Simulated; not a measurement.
# TmHg, a composed functional: a self-consistent calculation at fixed positions

Program: an electronic-structure code (development build), plane waves with its own PAW datasets. The cell matches entry 1523867 of the Crystallography Open Database, at 0.989 times its volume per atom.

## Input

Lengths are in Å, energies in eV and positions fractional. Keys for the starting density, mixing and convergence are left out.

```yaml
crystal:
  lattice:
    - [3.61826827, 0.0, 0.0]
    - [0.0, 3.61826827, 0.0]
    - [0.0, 0.0, 3.61826827]
  atoms:
    - { symbol: Tm, position: [0.5, 0.5, 0.5], spin: 2.0 }
    - { symbol: Hg, position: [0.0, 0.0, 0.0] }
kpoints:
  mp_grid: { grid: [5, 5, 5], shift: [0, 0, 0] }
magnetization:
  spin_polarized: true
scf:
  occupations: { method: gaussian, width: 0.1323 }
hamiltonian:
  pseudopotentials: { kind: paw }
  xc:
    exchange: pbe
    correlation: pbe
    exx: { coeff: 0.308, omega: 0.237 }
basis:
  ecutwfc: 420
```

## Result

- Free energy: -26729.1349 eV per cell, -13364.5674 eV per atom (its zero depends on the PAW datasets)
- Energy extrapolated to zero smearing: -26729.1317 eV per cell
- Valence electrons: 43
- k-points at the start of the run: 10
- Spin: collinear
- Total spin moment of the cell: about 2.4 μB

Electrons near each atom are the smooth valence density's integral over a sphere (radii in Å: Tm 1.40, Hg 1.40). The spheres may overlap, only waves up to 11 Å⁻¹ are summed, and the values aren't ionic charges. The spin moments are the program's own, from other spheres that don't overlap.

| Atom | Electrons | Spin moment, μB |
|---|---|---|
| Tm 1 | 20.59 | 2.17 |
| Hg 2 | 18.85 | 0.06 |

Long-wave Fourier components of the smooth valence density, as its integral over the cell times exp(-iG·r), in electrons:

| h k l | d, Å | Re | Im |
|---|---|---|---|
| 0 0 1 | 3.618 | -2.75 | 0.00 |
| 0 1 0 | 3.618 | -2.75 | 0.00 |
| 1 0 0 | 3.618 | -2.75 | 0.00 |
| 0 1 1 | 2.558 | 24.7 | 0.00 |
| 0 1 -1 | 2.558 | 24.7 | 0.00 |
| 1 0 1 | 2.558 | 24.7 | 0.00 |
| 1 0 -1 | 2.558 | 24.7 | 0.00 |
| 1 1 0 | 2.558 | 24.7 | 0.00 |
| 1 -1 0 | 2.558 | 24.7 | 0.00 |
| 1 1 1 | 2.089 | -3.79 | 0.00 |
| 1 1 -1 | 2.089 | -3.80 | 0.00 |
| 1 -1 1 | 2.089 | -3.79 | 0.00 |
| 1 -1 -1 | 2.089 | -3.80 | 0.00 |
| 0 0 2 | 1.809 | 16.8 | 0.00 |

This state isn't known to be the ground state. An open f shell has many self-consistent states, and a run often ends in a higher one.
